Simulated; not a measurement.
# Pb2Ti2O6, r2SCAN +U: a self-consistent calculation at fixed positions

Program: an electronic-structure code (development build), plane waves with its own PAW datasets. The cell matches entry 9011192 of the Crystallography Open Database, at 0.997 times its volume per atom.

## Input

Lengths are in Å, energies in eV and positions fractional. Keys for the starting density, mixing and convergence are left out.

```yaml
crystal:
  lattice:
    - [3.90089495, 3.90089495, 0.0]
    - [3.90089495, -3.90089495, 0.0]
    - [0.0, 0.0, 4.15163109]
  atoms:
    - { symbol: Pb, position: [0.0, 0.0, 0.0] }
    - { symbol: Pb, position: [0.5, 0.5, 0.0] }
    - { symbol: Ti, position: [0.0, 0.5, 0.539] }
    - { symbol: Ti, position: [0.5, 0.0, 0.539] }
    - { symbol: O, position: [0.0, 0.5, 0.114] }
    - { symbol: O, position: [0.5, 0.0, 0.114] }
    - { symbol: O, position: [0.25, 0.25, 0.617] }
    - { symbol: O, position: [0.75, 0.75, 0.617] }
    - { symbol: O, position: [0.25, 0.75, 0.617] }
    - { symbol: O, position: [0.75, 0.25, 0.617] }
kpoints:
  mp_grid: { grid: [3, 3, 4], shift: [0.5, 0.5, 0.5] }
magnetization:
  spin_polarized: true
scf:
  occupations: { method: fermi_dirac }
hamiltonian:
  pseudopotentials: { kind: paw }
  xc: r2scan
  hubbard:
    projectors: all-electron-ortho-atomic
    sites: [{ species: Ti, l: d, u_eff: 3.97 }]
basis:
  ecutwfc: 500
```

## Result

- Free energy: -32265.1299 eV per cell, -3226.5130 eV per atom (its zero depends on the PAW datasets)
- Energy extrapolated to zero smearing: -32265.1299 eV per cell
- Valence electrons: 88
- k-points at the start of the run: 6
- Spin: collinear, with every site's spin moment under 0.01 μB

Electrons near each atom are the smooth valence density's integral over a sphere (radii in Å: Pb 1.40, Ti 1.40, O 0.95). The spheres may overlap, only waves up to 11 Å⁻¹ are summed, and the values aren't ionic charges.

| Atom | Electrons |
|---|---|
| Pb 1 | 11.83 |
| Pb 2 | 11.83 |
| Ti 3 | 11.91 |
| Ti 4 | 11.91 |
| O 5 | 5.76 |
| O 6 | 5.76 |
| O 7 | 5.77 |
| O 8 | 5.77 |
| O 9 | 5.77 |
| O 10 | 5.77 |

Long-wave Fourier components of the smooth valence density, as its integral over the cell times exp(-iG·r), in electrons:

| h k l | d, Å | Re | Im |
|---|---|---|---|
| 0 0 1 | 4.152 | -5.26 | 11.3 |
| 1 1 0 | 3.901 | -8.52 | 0.00 |
| 1 -1 0 | 3.901 | -8.52 | 0.00 |
| 1 1 1 | 2.843 | 20.7 | 2.43 |
| 1 1 -1 | 2.843 | 20.7 | -2.43 |
| 1 -1 1 | 2.843 | 20.7 | 2.43 |
| 1 -1 -1 | 2.843 | 20.7 | -2.43 |
| 2 0 0 | 2.758 | 18.3 | 0.00 |
| 0 2 0 | 2.758 | 18.3 | 0.00 |
| 0 2 1 | 2.297 | 16.2 | -12.0 |
| 0 2 -1 | 2.297 | 16.2 | 12.0 |
| 2 0 1 | 2.297 | 16.2 | -12.0 |
| 2 0 -1 | 2.297 | 16.2 | 12.0 |
| 0 0 2 | 2.076 | 20.0 | -24.0 |

This state isn't known to be the ground state.
